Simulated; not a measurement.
# Mn2Br6Rb2, PBE +U: a self-consistent calculation at fixed positions

Program: an electronic-structure code (development build), plane waves with its own PAW datasets. The cell is a known structure type with other elements put in, at an estimated volume. It was generated, and needn't be a real material.

## Input

Lengths are in Å, energies in eV and positions fractional. Keys for the starting density, mixing and convergence are left out.

```yaml
crystal:
  lattice:
    - [5.52788968, 0.0, 0.0]
    - [0.0, 5.52788968, 0.0]
    - [0.0, 0.0, 11.05577937]
  atoms:
    - { symbol: Mn, position: [0.0, 0.0, 0.0], spin: 5.0 }
    - { symbol: Mn, position: [0.0, 0.0, 0.5], spin: 5.0 }
    - { symbol: Br, position: [0.5, 0.0, 0.0] }
    - { symbol: Br, position: [0.5, 0.0, 0.5] }
    - { symbol: Br, position: [0.0, 0.5, 0.0] }
    - { symbol: Br, position: [0.0, 0.5, 0.5] }
    - { symbol: Br, position: [0.0, 0.0, 0.25] }
    - { symbol: Br, position: [0.0, 0.0, 0.75] }
    - { symbol: Rb, position: [0.5, 0.5, 0.25] }
    - { symbol: Rb, position: [0.5, 0.5, 0.75] }
kpoints:
  mp_grid: { grid: [3, 3, 2], shift: [0.5, 0.5, 0.5] }
magnetization:
  spin_polarized: true
scf:
  occupations: { method: fermi_dirac, width: 0.0264 }
  lower_state_search: full
hamiltonian:
  pseudopotentials: { kind: paw }
  xc: pbe
  hubbard:
    projectors: all-electron-ortho-atomic
    sites: [{ species: Mn, l: d, u_eff: 6.39 }]
basis:
  ecutwfc: 420
```

## Result

- Free energy: -31041.4423 eV per cell, -3104.1442 eV per atom (its zero depends on the PAW datasets)
- Energy extrapolated to zero smearing: -31041.4423 eV per cell
- Valence electrons: 90
- k-points at the start of the run: 9 (the crystal's symmetry wasn't imposed)
- Spin: collinear
- Total spin moment of the cell: about 0.0 μB

Electrons near each atom are the smooth valence density's integral over a sphere (radii in Å: Mn 1.40, Br 1.40, Rb 1.40). The spheres may overlap, only waves up to 11 Å⁻¹ are summed, and the values aren't ionic charges. The spin moments are the program's own, from other spheres that don't overlap.

| Atom | Electrons | Spin moment, μB |
|---|---|---|
| Mn 1 | 13.59 | -4.67 |
| Mn 2 | 13.59 | 4.67 |
| Br 3 | 6.10 | -0.01 |
| Br 4 | 6.10 | 0.01 |
| Br 5 | 6.10 | -0.01 |
| Br 6 | 6.10 | 0.01 |
| Br 7 | 6.10 | 0.00 |
| Br 8 | 6.10 | 0.00 |
| Rb 9 | 7.42 | 0.00 |
| Rb 10 | 7.42 | 0.00 |

Long-wave Fourier components of the smooth valence density, as its integral over the cell times exp(-iG·r), in electrons:

| h k l | d, Å | Re | Im |
|---|---|---|---|
| 0 0 2 | 5.528 | 23.2 | 0.00 |
| 0 1 0 | 5.528 | 23.2 | 0.00 |
| 1 0 0 | 5.528 | 23.2 | 0.00 |
| 0 1 2 | 3.909 | 25.5 | 0.00 |
| 0 1 -2 | 3.909 | 25.5 | 0.00 |
| 1 0 2 | 3.909 | 25.5 | 0.00 |
| 1 0 -2 | 3.909 | 25.5 | 0.00 |
| 1 1 0 | 3.909 | 25.5 | 0.00 |
| 1 -1 0 | 3.909 | 25.5 | 0.00 |
| 1 1 2 | 3.192 | -7.11 | 0.00 |
| 1 1 -2 | 3.192 | -7.11 | 0.00 |
| 1 -1 2 | 3.192 | -7.11 | 0.00 |
| 1 -1 -2 | 3.192 | -7.11 | 0.00 |
| 0 0 4 | 2.764 | 41.4 | 0.00 |

This state isn't known to be the ground state.
